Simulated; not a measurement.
# IF4, PBE: a self-consistent calculation at fixed positions

Program: an electronic-structure code (development build), plane waves with its own PAW datasets. The system is an isolated atom, molecule or cluster in a periodic box.

## Input

Lengths are in Å, energies in eV and positions fractional. Keys for the starting density, mixing and convergence are left out.

```yaml
crystal:
  lattice:
    - [13.025115, 0.0, 0.0]
    - [0.0, 13.436812, 0.0]
    - [0.0, 0.0, 12.955825]
  atoms:
    - { symbol: I, position: [0.49330541, 0.513821298, 0.480512863] }
    - { symbol: F, position: [0.548482156, 0.570342011, 0.601394796] }
    - { symbol: F, position: [0.603515254, 0.486783613, 0.398605204] }
    - { symbol: F, position: [0.396484746, 0.615663361, 0.416337324] }
    - { symbol: F, position: [0.423320314, 0.384336639, 0.507888124] }
kpoints:
  mp_grid: { grid: [1, 1, 1], shift: [0.0, 0.0, 0.0] }
magnetization:
  spin_polarized: false
scf:
  occupations: { method: fermi_dirac }
  lower_state_search: "off"
hamiltonian:
  pseudopotentials: { kind: paw }
  xc: pbe
total_charge: 1
basis:
  ecutwfc: 420
```

## Result

- Free energy: -10732.6188 eV per cell, -2146.5238 eV per atom (its zero depends on the PAW datasets)
- Energy extrapolated to zero smearing: -10732.6188 eV per cell
- Valence electrons: 44
- k-points at the start of the run: 1
- Spin: not polarised

Electrons near each atom are the smooth valence density's integral over a sphere (radii in Å: I 1.40, F 0.96). The spheres may overlap, only waves up to 11 Å⁻¹ are summed, and the values aren't ionic charges.

| Atom | Electrons |
|---|---|
| I 1 | 15.35 |
| F 2 | 6.63 |
| F 3 | 6.68 |
| F 4 | 6.55 |
| F 5 | 6.57 |

Long-wave Fourier components of the smooth valence density, as its integral over the cell times exp(-iG·r), in electrons:

| h k l | d, Å | Re | Im |
|---|---|---|---|
| 0 1 0 | 13.437 | -38.9 | 3.73 |
| 1 0 0 | 13.025 | -39.1 | -1.86 |
| 0 0 1 | 12.956 | -39.3 | -5.02 |
| 1 1 0 | 9.352 | 34.9 | -3.06 |
| 1 -1 0 | 9.352 | 34.6 | 3.39 |
| 0 1 1 | 9.327 | 35.3 | 1.93 |
| 0 1 -1 | 9.327 | 34.1 | -7.07 |
| 1 0 1 | 9.186 | 34.3 | 6.06 |
| 1 0 -1 | 9.186 | 35.9 | -1.15 |
| 1 1 1 | 7.583 | -31.2 | -4.14 |
| 1 1 -1 | 7.583 | -31.0 | 6.80 |
| 1 -1 1 | 7.583 | -30.8 | -4.18 |
| 1 -1 -1 | 7.583 | -31.7 | -2.03 |
| 0 2 0 | 6.718 | 26.2 | -6.50 |

This state isn't known to be the ground state.
